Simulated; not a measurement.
# Ca7Ge16, PBE: a self-consistent calculation at fixed positions

Program: an electronic-structure code (development build), plane waves with its own PAW datasets. The cell is a crystal's, with a point defect. It was generated, and needn't be a real material.

## Input

Lengths are in Å, energies in eV and positions fractional. Keys for the starting density, mixing and convergence are left out.

```yaml
crystal:
  lattice:
    - [5.850707, 3.38864, -0.005182]
    - [-3.881724, 6.73834, 4.224922]
    - [-0.009854, 0.004132, 8.434106]
  atoms:
    - { symbol: Ca, position: [0.996172, 0.000397, 0.999335] }
    - { symbol: Ca, position: [0.007776, 0.984535, 0.50525] }
    - { symbol: Ca, position: [0.00684, 0.499005, 0.255715] }
    - { symbol: Ca, position: [0.510873, 0.256066, 0.370101] }
    - { symbol: Ca, position: [0.494228, 0.253702, 0.874836] }
    - { symbol: Ca, position: [0.501852, 0.742966, 0.137573] }
    - { symbol: Ca, position: [0.494899, 0.74953, 0.627543] }
    - { symbol: Ge, position: [0.168912, 0.255037, 0.126862] }
    - { symbol: Ge, position: [0.165188, 0.248124, 0.625541] }
    - { symbol: Ge, position: [0.165879, 0.75094, 0.367769] }
    - { symbol: Ge, position: [0.162547, 0.765713, 0.872099] }
    - { symbol: Ge, position: [0.66371, 0.990869, 0.254658] }
    - { symbol: Ge, position: [0.659979, 0.999332, 0.75929] }
    - { symbol: Ge, position: [0.662862, 0.495437, 0.500719] }
    - { symbol: Ge, position: [0.667689, 0.505179, 0.993555] }
    - { symbol: Ge, position: [0.334545, 0.9916, 0.255177] }
    - { symbol: Ge, position: [0.336531, 0.010097, 0.745842] }
    - { symbol: Ge, position: [0.336433, 0.500214, 0.99449] }
    - { symbol: Ge, position: [0.33558, 0.50157, 0.500684] }
    - { symbol: Ge, position: [0.835336, 0.251216, 0.127883] }
    - { symbol: Ge, position: [0.825141, 0.249158, 0.622716] }
    - { symbol: Ge, position: [0.83034, 0.751373, 0.373578] }
    - { symbol: Ge, position: [0.841641, 0.750977, 0.878557] }
kpoints:
  mp_grid: { grid: [3, 3, 3], shift: [0.0, 0.5, 0.0] }
magnetization:
  spin_polarized: false
scf:
  occupations: { method: fermi_dirac, width: 0.0197 }
  lower_state_search: "off"
hamiltonian:
  pseudopotentials: { kind: paw }
  xc: pbe
basis:
  ecutwfc: 420
```

## Result

- Free energy: -81434.9712 eV per cell, -3540.6509 eV per atom (its zero depends on the PAW datasets)
- Energy extrapolated to zero smearing: -81434.9646 eV per cell
- Valence electrons: 294
- k-points at the start of the run: 14
- Spin: not polarised

Electrons near each atom are the smooth valence density's integral over a sphere (radii in Å: Ca 1.40, Ge 1.40). The spheres may overlap, only waves up to 11 Å⁻¹ are summed, and the values aren't ionic charges.

| Atom | Electrons |
|---|---|
| Ca 1 | 8.62 |
| Ca 2 | 8.61 |
| Ca 3 | 8.61 |
| Ca 4 | 8.62 |
| Ca 5 | 8.62 |
| Ca 6 | 8.63 |
| Ca 7 | 8.63 |
| Ge 8 | 13.42 |
| Ge 9 | 13.48 |
| Ge 10 | 13.52 |
| Ge 11 | 13.50 |
| Ge 12 | 13.53 |
| Ge 13 | 13.53 |
| Ge 14 | 13.54 |
| Ge 15 | 13.45 |
| Ge 16 | 13.51 |
| Ge 17 | 13.62 |
| Ge 18 | 13.42 |
| Ge 19 | 13.49 |
| Ge 20 | 13.37 |
| Ge 21 | 13.47 |
| Ge 22 | 13.51 |
| Ge 23 | 13.51 |

Long-wave Fourier components of the smooth valence density, as its integral over the cell times exp(-iG·r), in electrons:

| h k l | d, Å | Re | Im |
|---|---|---|---|
| 0 1 0 | 7.772 | 9.12 | 1.60 |
| 0 1 1 | 7.420 | 2.65 | 9.82 |
| 0 0 1 | 7.407 | -0.77 | -8.86 |
| 1 0 0 | 6.761 | -9.95 | -0.44 |
| 1 1 0 | 5.108 | 8.89 | 0.50 |
| 1 -1 0 | 5.094 | 8.96 | -2.26 |
| 1 0 -1 | 5.000 | 0.81 | 8.48 |
| 1 -1 -1 | 4.997 | -1.11 | -8.50 |
| 1 1 1 | 4.997 | -2.16 | 8.91 |
| 1 0 1 | 4.987 | 2.03 | -7.24 |
| 0 2 1 | 4.419 | 2.88 | -5.49 |
| 0 1 -1 | 4.411 | -2.09 | -7.95 |
| 0 1 2 | 4.217 | -131 | -0.10 |
| 0 2 0 | 3.886 | -6.95 | 5.50 |

This state isn't known to be the ground state.
